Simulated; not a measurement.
# K2Se4Nb2, r2SCAN0: a self-consistent calculation at fixed positions

Program: an electronic-structure code (development build), plane waves with its own PAW datasets. The cell matches entry 1538427 of the Crystallography Open Database, at 1.043 times its volume per atom.

## Input

Lengths are in Å, energies in eV and positions fractional. Keys for the starting density, mixing and convergence are left out.

```yaml
crystal:
  lattice:
    - [3.529492, 0.0, 0.0]
    - [-1.764746, 3.056631, 0.0]
    - [0.0, 0.0, 17.28234]
  atoms:
    - { symbol: K, position: [0.0, 0.0, 0.0] }
    - { symbol: K, position: [0.0, 0.0, 0.5] }
    - { symbol: Se, position: [0.3333, 0.6667, 0.152] }
    - { symbol: Se, position: [0.6666, 0.3333, 0.652] }
    - { symbol: Se, position: [0.3333, 0.6667, 0.348] }
    - { symbol: Se, position: [0.6667, 0.3334, 0.848] }
    - { symbol: Nb, position: [0.0, 0.0, 0.25] }
    - { symbol: Nb, position: [0.0, 0.0, 0.75] }
kpoints:
  mp_grid: { grid: [4, 4, 1], shift: [0, 0, 0] }
magnetization:
  spin_polarized: false
scf:
  occupations: { method: fermi_dirac, width: 0.0156 }
hamiltonian:
  pseudopotentials: { kind: paw }
  xc: r2scan0
basis:
  ecutwfc: 500
```

## Result

The hybrid ran on the mesh above. Its free energy and density were then corrected to a 6×6×1 mesh, by adding the change that an r2SCAN run showed between the two meshes.

- Free energy: -34129.0895 eV per cell, -4266.1362 eV per atom (its zero depends on the PAW datasets)
- Valence electrons: 108
- k-points at the start of the run: 7
- Spin: not polarised

Electrons near each atom are the smooth valence density's integral over a sphere (radii in Å: K 1.40, Se 1.40, Nb 1.40). The spheres may overlap, only waves up to 11 Å⁻¹ are summed, and the values aren't ionic charges.

| Atom | Electrons |
|---|---|
| K 1 | 7.88 |
| K 2 | 7.88 |
| Se 3 | 15.20 |
| Se 4 | 15.20 |
| Se 5 | 15.20 |
| Se 6 | 15.20 |
| Nb 7 | 11.21 |
| Nb 8 | 11.21 |

Long-wave Fourier components of the smooth valence density, as its integral over the cell times exp(-iG·r), in electrons:

| h k l | d, Å | Re | Im |
|---|---|---|---|
| 0 0 2 | 8.641 | -27.8 | 0.00 |
| 0 0 4 | 4.321 | -10.1 | 0.00 |
| 0 1 0 | 3.057 | 1.85 | 0.00 |
| 1 0 0 | 3.057 | 1.85 | 0.00 |
| 1 -1 0 | 3.057 | 1.84 | -0.01 |
| 0 1 1 | 3.010 | 30.9 | 0.00 |
| 0 1 -1 | 3.010 | -30.9 | 0.01 |
| 1 0 1 | 3.010 | -30.9 | 0.00 |
| 1 0 -1 | 3.010 | 30.9 | 0.01 |
| 1 -1 1 | 3.010 | 30.9 | 0.01 |
| 1 -1 -1 | 3.010 | -30.9 | -0.01 |
| 0 1 2 | 2.882 | 4.04 | -0.01 |
| 0 1 -2 | 2.882 | 4.05 | 0.00 |
| 1 0 2 | 2.882 | 4.04 | 0.01 |

This state isn't known to be the ground state.
